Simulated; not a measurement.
# Zn3Pd3, a composed functional: a self-consistent calculation at fixed positions

Program: an electronic-structure code (development build), plane waves with its own PAW datasets. The cell is a known structure type with other elements put in, at an estimated volume. It was generated, and needn't be a real material.

## Input

Lengths are in Å, energies in eV and positions fractional. Keys for the starting density, mixing and convergence are left out.

```yaml
crystal:
  lattice:
    - [2.443901, 4.232959, 0.0]
    - [-2.443901, 4.232959, 0.0]
    - [0.0, 0.0, 4.045409]
  atoms:
    - { symbol: Zn, position: [0.5, 0.5, 0.0] }
    - { symbol: Zn, position: [0.5, 0.0, 0.0] }
    - { symbol: Zn, position: [0.0, 0.5, 0.0] }
    - { symbol: Pd, position: [0.0, 0.0, 0.0] }
    - { symbol: Pd, position: [0.3333, 0.3334, 0.5] }
    - { symbol: Pd, position: [0.6666, 0.6667, 0.5] }
kpoints:
  mp_grid: { grid: [3, 3, 3], shift: [0, 0, 0] }
magnetization:
  spin_polarized: false
scf:
  occupations: { method: cold, width: 0.1014 }
hamiltonian:
  pseudopotentials: { kind: paw }
  xc: { preset: r2scan0, exx: 0.325 }
basis:
  ecutwfc: 500
```

## Result

The hybrid ran on the mesh above. Its free energy and density were then corrected to a 4×4×5 mesh, by adding the change that an r2SCAN run showed between the two meshes.

- Free energy: -30924.9694 eV per cell, -5154.1616 eV per atom (its zero depends on the PAW datasets)
- Valence electrons: 90
- k-points at the start of the run: 8
- Spin: not polarised

Electrons near each atom are the smooth valence density's integral over a sphere (radii in Å: Zn 1.40, Pd 1.40). The spheres may overlap, only waves up to 11 Å⁻¹ are summed, and the values aren't ionic charges.

| Atom | Electrons |
|---|---|
| Zn 1 | 12.06 |
| Zn 2 | 12.06 |
| Zn 3 | 12.06 |
| Pd 4 | 17.50 |
| Pd 5 | 17.67 |
| Pd 6 | 17.67 |

Long-wave Fourier components of the smooth valence density, as its integral over the cell times exp(-iG·r), in electrons:

| h k l | d, Å | Re | Im |
|---|---|---|---|
| 0 1 0 | 4.233 | -9.80 | 0.00 |
| 1 0 0 | 4.233 | -9.80 | 0.00 |
| 1 1 0 | 4.233 | -9.80 | 0.00 |
| 0 0 1 | 4.045 | 14.9 | 0.00 |
| 0 1 1 | 2.925 | 14.6 | 0.00 |
| 0 1 -1 | 2.925 | 14.6 | 0.00 |
| 1 0 1 | 2.925 | 14.6 | 0.00 |
| 1 0 -1 | 2.925 | 14.6 | 0.00 |
| 1 1 1 | 2.925 | 14.5 | 0.00 |
| 1 1 -1 | 2.925 | 14.5 | 0.00 |
| 1 -1 0 | 2.444 | 21.5 | 0.01 |
| 1 2 0 | 2.444 | 21.5 | -0.01 |
| 2 1 0 | 2.444 | 21.5 | 0.01 |
| 0 2 0 | 2.116 | 20.1 | 0.01 |

This state isn't known to be the ground state.
